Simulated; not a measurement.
# Pb4Y2Pd3Nd, a composed functional: a self-consistent calculation at fixed positions

Program: an electronic-structure code (development build), plane waves with its own PAW datasets. The cell is a stack of two films. It was generated, and needn't be a real material.

## Input

Lengths are in Å, energies in eV and positions fractional. Keys for the starting density, mixing and convergence are left out.

```yaml
crystal:
  lattice:
    - [4.347638, 0.000321, -0.006811]
    - [0.000325, 4.331213, 0.00317]
    - [-0.020883, 0.009606, 13.206118]
  atoms:
    - { symbol: Pb, position: [0.224668, 0.491052, 0.536967] }
    - { symbol: Pb, position: [0.727525, 0.506511, 0.350405] }
    - { symbol: "Y", position: [0.211588, 0.001924, 0.303785] }
    - { symbol: "Y", position: [0.7221, 0.983276, 0.575209] }
    - { symbol: Pb, position: [0.230787, 0.507398, 0.104178] }
    - { symbol: Pb, position: [0.741061, 0.999664, 0.1047] }
    - { symbol: Pd, position: [0.776326, 0.295824, 0.755888], spin: 1.0 }
    - { symbol: Pd, position: [0.781622, 0.777156, 0.900906], spin: -1.0 }
    - { symbol: Pd, position: [0.288251, 0.77691, 0.757765], spin: 1.0 }
    - { symbol: Nd, position: [0.29619, 0.291457, 0.904299], spin: -3.0 }
kpoints:
  mp_grid: { grid: [4, 4, 2], shift: [0.0, 0.5, 0.0] }
magnetization:
  spin_polarized: true
scf:
  occupations: { method: fermi_dirac, width: 0.0477 }
hamiltonian:
  pseudopotentials: { kind: paw }
  xc: { exchange: { b88: 0.87, rpw86: 0.13 }, correlation: pbe }
basis:
  ecutwfc: 420
```

## Result

- Free energy: -83900.1709 eV per cell, -8390.0171 eV per atom (its zero depends on the PAW datasets)
- Energy extrapolated to zero smearing: -83900.1492 eV per cell
- Valence electrons: 146
- k-points at the start of the run: 16
- Spin: collinear
- Total spin moment of the cell: about -3.1 μB

Electrons near each atom are the smooth valence density's integral over a sphere (radii in Å: Pb 1.40, Y 1.40, Pd 1.40, Nd 1.40). The spheres may overlap, only waves up to 11 Å⁻¹ are summed, and the values aren't ionic charges. The spin moments are the program's own, from other spheres that don't overlap.

| Atom | Electrons | Spin moment, μB |
|---|---|---|
| Pb 1 | 12.18 | 0.01 |
| Pb 2 | 12.16 | 0.00 |
| Y 3 | 8.86 | 0.01 |
| Y 4 | 8.86 | 0.00 |
| Pb 5 | 12.20 | 0.00 |
| Pb 6 | 12.14 | 0.01 |
| Pd 7 | 17.22 | 0.02 |
| Pd 8 | 17.26 | 0.03 |
| Pd 9 | 17.18 | 0.03 |
| Nd 10 | 11.67 | -3.10 |

Long-wave Fourier components of the smooth valence density, as its integral over the cell times exp(-iG·r), in electrons:

| h k l | d, Å | Re | Im |
|---|---|---|---|
| 0 0 1 | 13.206 | 14.3 | 23.6 |
| 0 0 2 | 6.603 | -11.7 | 10.3 |
| 0 0 3 | 4.402 | -11.1 | -9.98 |
| 1 0 0 | 4.348 | 0.41 | 5.64 |
| 0 1 0 | 4.331 | -7.25 | 6.66 |
| 1 0 -1 | 4.133 | 3.30 | 5.81 |
| 1 0 1 | 4.126 | -2.51 | 1.90 |
| 0 1 1 | 4.117 | 3.44 | 5.04 |
| 0 1 -1 | 4.114 | 9.96 | 3.77 |
| 1 0 -2 | 3.636 | 9.23 | -0.70 |
| 1 0 2 | 3.626 | -7.33 | -1.46 |
| 0 1 2 | 3.624 | -10.1 | -4.48 |
| 0 1 -2 | 3.619 | -0.04 | 6.52 |
| 0 0 4 | 3.301 | -7.22 | -22.5 |

This state isn't known to be the ground state. An open f shell has many self-consistent states, and a run often ends in a higher one.
